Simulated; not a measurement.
# MnNb3O12K4, r2SCAN: a self-consistent calculation at fixed positions

Program: an electronic-structure code (development build), plane waves with its own PAW datasets. The cell is a crystal's, with a point defect. It was generated, and needn't be a real material.

## Input

Lengths are in Å, energies in eV and positions fractional. Keys for the starting density, mixing and convergence are left out.

```yaml
crystal:
  lattice:
    - [4.01350351, 4.01350351, 0.0]
    - [-4.01350351, 4.01350351, 0.0]
    - [0.0, 0.0, 8.02700701]
  atoms:
    - { symbol: Mn, position: [0.0, 0.0, 0.0], spin: 3.0 }
    - { symbol: Nb, position: [0.0, 0.0, 0.5] }
    - { symbol: Nb, position: [0.5, 0.5, 0.0] }
    - { symbol: Nb, position: [0.5, 0.5, 0.5] }
    - { symbol: O, position: [0.25, 0.75, 0.0] }
    - { symbol: O, position: [0.25, 0.75, 0.5] }
    - { symbol: O, position: [0.75, 0.25, 0.0] }
    - { symbol: O, position: [0.75, 0.25, 0.5] }
    - { symbol: O, position: [0.25, 0.25, 0.0] }
    - { symbol: O, position: [0.25, 0.25, 0.5] }
    - { symbol: O, position: [0.75, 0.75, 0.0] }
    - { symbol: O, position: [0.75, 0.75, 0.5] }
    - { symbol: O, position: [0.0, 0.0, 0.25] }
    - { symbol: O, position: [0.0, 0.0, 0.75] }
    - { symbol: O, position: [0.5, 0.5, 0.25] }
    - { symbol: O, position: [0.5, 0.5, 0.75] }
    - { symbol: K, position: [0.5, 0.0, 0.25] }
    - { symbol: K, position: [0.5, 0.0, 0.75] }
    - { symbol: K, position: [0.0, 0.5, 0.25] }
    - { symbol: K, position: [0.0, 0.5, 0.75] }
kpoints:
  mp_grid: { grid: [3, 3, 3], shift: [0.0, 0.0, 0.5] }
magnetization:
  spin_polarized: true
scf:
  occupations: { method: gaussian, width: 0.0962 }
hamiltonian:
  pseudopotentials: { kind: paw }
  xc: r2scan
basis:
  ecutwfc: 500
total_charge: -1
```

## Result

- Free energy: -30597.8960 eV per cell, -1529.8948 eV per atom (its zero depends on the PAW datasets)
- Energy extrapolated to zero smearing: -30597.8960 eV per cell
- Valence electrons: 163
- k-points at the start of the run: 6
- Spin: collinear
- Total spin moment of the cell: about 3.0 μB

Electrons near each atom are the smooth valence density's integral over a sphere (radii in Å: Mn 1.40, Nb 1.40, O 0.95, K 1.40). The spheres may overlap, only waves up to 11 Å⁻¹ are summed, and the values aren't ionic charges. The spin moments are the program's own, from other spheres that don't overlap.

| Atom | Electrons | Spin moment, μB |
|---|---|---|
| Mn 1 | 14.78 | 2.63 |
| Nb 2 | 11.84 | 0.00 |
| Nb 3 | 11.83 | 0.00 |
| Nb 4 | 11.84 | 0.01 |
| O 5 | 5.70 | 0.01 |
| O 6 | 5.79 | 0.00 |
| O 7 | 5.70 | 0.01 |
| O 8 | 5.79 | 0.00 |
| O 9 | 5.70 | 0.01 |
| O 10 | 5.79 | 0.00 |
| O 11 | 5.70 | 0.01 |
| O 12 | 5.79 | 0.00 |
| O 13 | 5.70 | -0.01 |
| O 14 | 5.70 | -0.01 |
| O 15 | 5.79 | 0.01 |
| O 16 | 5.79 | 0.01 |
| K 17 | 7.93 | 0.00 |
| K 18 | 7.93 | 0.00 |
| K 19 | 7.93 | 0.00 |
| K 20 | 7.93 | 0.00 |

Long-wave Fourier components of the smooth valence density, as its integral over the cell times exp(-iG·r), in electrons:

| h k l | d, Å | Re | Im |
|---|---|---|---|
| 0 0 1 | 8.027 | 2.55 | 0.00 |
| 0 1 0 | 5.676 | 2.78 | 0.00 |
| 1 0 0 | 5.676 | 2.78 | 0.00 |
| 0 1 1 | 4.634 | 3.00 | 0.00 |
| 0 1 -1 | 4.634 | 3.00 | 0.00 |
| 1 0 1 | 4.634 | 3.00 | 0.00 |
| 1 0 -1 | 4.634 | 3.00 | 0.00 |
| 1 1 0 | 4.013 | 32.7 | 0.00 |
| 1 -1 0 | 4.013 | 32.7 | 0.00 |
| 0 0 2 | 4.013 | 32.7 | 0.00 |
| 1 1 1 | 3.590 | 3.29 | 0.00 |
| 1 1 -1 | 3.590 | 3.29 | 0.00 |
| 1 -1 1 | 3.590 | 3.29 | 0.00 |
| 1 -1 -1 | 3.590 | 3.29 | 0.00 |

This state isn't known to be the ground state.
